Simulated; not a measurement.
# Nd2As4Au2, r2SCAN: a self-consistent calculation at fixed positions

Program: an electronic-structure code (development build), plane waves with its own PAW datasets. The cell is a known structure type with other elements put in, then strained and with its atoms displaced. It was generated, and needn't be a real material.

## Input

Lengths are in Å, energies in eV and positions fractional. Keys for the starting density, mixing and convergence are left out.

```yaml
crystal:
  lattice:
    - [3.93026, -0.032417, 0.002039]
    - [-0.032417, 3.93887, 0.031021]
    - [0.00517, 0.078646, 9.94508]
  atoms:
    - { symbol: Nd, position: [0.252112, 0.26775, 0.238214] }
    - { symbol: Nd, position: [0.782861, 0.756417, 0.766178] }
    - { symbol: As, position: [0.71889, 0.249673, 0.008568] }
    - { symbol: As, position: [0.233617, 0.771161, 0.004547] }
    - { symbol: As, position: [0.746017, 0.743811, 0.340701] }
    - { symbol: As, position: [0.277975, 0.261205, 0.66541] }
    - { symbol: Au, position: [0.71718, 0.244093, 0.500142] }
    - { symbol: Au, position: [0.250059, 0.739564, 0.498072] }
kpoints:
  mp_grid: { grid: [5, 5, 2], shift: [0.0, 0.0, 0.0] }
magnetization:
  spin_polarized: false
scf:
  occupations: { method: cold, width: 0.045 }
hamiltonian:
  pseudopotentials: { kind: paw }
  xc: r2scan
basis:
  ecutwfc: 500
```

## Result

- Free energy: -60475.2913 eV per cell, -7559.4114 eV per atom (its zero depends on the PAW datasets)
- Energy extrapolated to zero smearing: -60475.2902 eV per cell
- Valence electrons: 126
- k-points at the start of the run: 26
- Spin: not polarised

Electrons near each atom are the smooth valence density's integral over a sphere (radii in Å: Nd 1.40, As 1.40, Au 1.40). The spheres may overlap, only waves up to 11 Å⁻¹ are summed, and the values aren't ionic charges.

| Atom | Electrons |
|---|---|
| Nd 1 | 11.63 |
| Nd 2 | 11.60 |
| As 3 | 14.08 |
| As 4 | 14.08 |
| As 5 | 14.56 |
| As 6 | 14.53 |
| Au 7 | 18.30 |
| Au 8 | 18.28 |

Long-wave Fourier components of the smooth valence density, as its integral over the cell times exp(-iG·r), in electrons:

| h k l | d, Å | Re | Im |
|---|---|---|---|
| 0 0 1 | 9.944 | -20.2 | -1.13 |
| 0 0 2 | 4.972 | 25.1 | -0.76 |
| 0 1 0 | 3.938 | -0.73 | -0.07 |
| 1 0 0 | 3.930 | -4.65 | -0.50 |
| 0 1 1 | 3.681 | 5.51 | 0.68 |
| 1 0 1 | 3.656 | 6.33 | 0.27 |
| 1 0 -1 | 3.653 | -0.19 | -0.52 |
| 0 1 -1 | 3.642 | -0.56 | -1.12 |
| 0 0 3 | 3.315 | 13.3 | -4.13 |
| 0 1 2 | 3.111 | -19.5 | 0.98 |
| 1 0 2 | 3.085 | -23.3 | 2.16 |
| 1 0 -2 | 3.081 | 15.9 | -1.37 |
| 0 1 -2 | 3.064 | 23.3 | 0.33 |
| 1 -1 0 | 2.805 | -9.72 | -6.82 |

This state isn't known to be the ground state.
